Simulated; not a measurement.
# Al4O8, PBE: a self-consistent calculation at fixed positions

Program: an electronic-structure code (development build), plane waves with its own PAW datasets. The cell is strained, with displaced atoms. It was generated, and needn't be a real material.

## Input

Lengths are in Å, energies in eV and positions fractional. Keys for the starting density, mixing and convergence are left out.

```yaml
crystal:
  lattice:
    - [4.273182, 0.060902, 0.004674]
    - [0.130072, 9.384374, -0.065304]
    - [0.003003, -0.019646, 2.747947]
  atoms:
    - { symbol: Al, position: [0.966689, 0.147853, 0.237944] }
    - { symbol: Al, position: [0.076341, 0.859365, 0.729887] }
    - { symbol: Al, position: [0.432128, 0.356232, 0.7474] }
    - { symbol: Al, position: [0.573651, 0.652854, 0.244651] }
    - { symbol: O, position: [0.320413, 0.79367, 0.200927] }
    - { symbol: O, position: [0.693461, 0.202565, 0.690028] }
    - { symbol: O, position: [0.777691, 0.701862, 0.747029] }
    - { symbol: O, position: [0.194022, 0.311501, 0.196723] }
    - { symbol: O, position: [0.796587, 0.945607, 0.229596] }
    - { symbol: O, position: [0.215239, 0.056542, 0.709891] }
    - { symbol: O, position: [0.313708, 0.562548, 0.709186] }
    - { symbol: O, position: [0.680628, 0.435463, 0.249958] }
kpoints:
  mp_grid: { grid: [4, 2, 7], shift: [0.5, 0.5, 0.0] }
magnetization:
  spin_polarized: false
scf:
  occupations: { method: fermi_dirac }
  lower_state_search: "off"
hamiltonian:
  pseudopotentials: { kind: paw }
  xc: pbe
basis:
  ecutwfc: 420
```

## Result

- Free energy: -6692.8836 eV per cell, -557.7403 eV per atom (its zero depends on the PAW datasets)
- Energy extrapolated to zero smearing: -6692.7500 eV per cell
- Valence electrons: 60
- k-points at the start of the run: 28
- Spin: not polarised

Electrons near each atom are the smooth valence density's integral over a sphere (radii in Å: Al 1.40, O 0.95). The spheres may overlap, only waves up to 11 Å⁻¹ are summed, and the values aren't ionic charges.

| Atom | Electrons |
|---|---|
| Al 1 | 3.99 |
| Al 2 | 3.81 |
| Al 3 | 4.73 |
| Al 4 | 5.16 |
| O 5 | 5.89 |
| O 6 | 5.79 |
| O 7 | 5.89 |
| O 8 | 5.88 |
| O 9 | 5.57 |
| O 10 | 5.65 |
| O 11 | 5.58 |
| O 12 | 5.60 |

Long-wave Fourier components of the smooth valence density, as its integral over the cell times exp(-iG·r), in electrons:

| h k l | d, Å | Re | Im |
|---|---|---|---|
| 0 1 0 | 9.381 | -0.32 | 0.08 |
| 0 2 0 | 4.690 | -3.16 | 0.53 |
| 1 0 0 | 4.272 | -2.91 | -0.03 |
| 1 1 0 | 3.930 | 6.18 | -0.82 |
| 1 -1 0 | 3.847 | 6.42 | 1.44 |
| 1 2 0 | 3.204 | 0.05 | -0.29 |
| 0 3 0 | 3.127 | 2.27 | -1.48 |
| 1 -2 0 | 3.115 | 1.05 | -1.28 |
| 0 0 1 | 2.748 | -0.52 | -0.11 |
| 0 1 -1 | 2.647 | 0.34 | 1.17 |
| 0 1 1 | 2.627 | -0.58 | 1.69 |
| 1 3 0 | 2.558 | 4.69 | 0.57 |
| 1 -3 0 | 2.490 | 6.21 | -1.16 |
| 0 2 -1 | 2.386 | -19.6 | 4.30 |

This state isn't known to be the ground state.
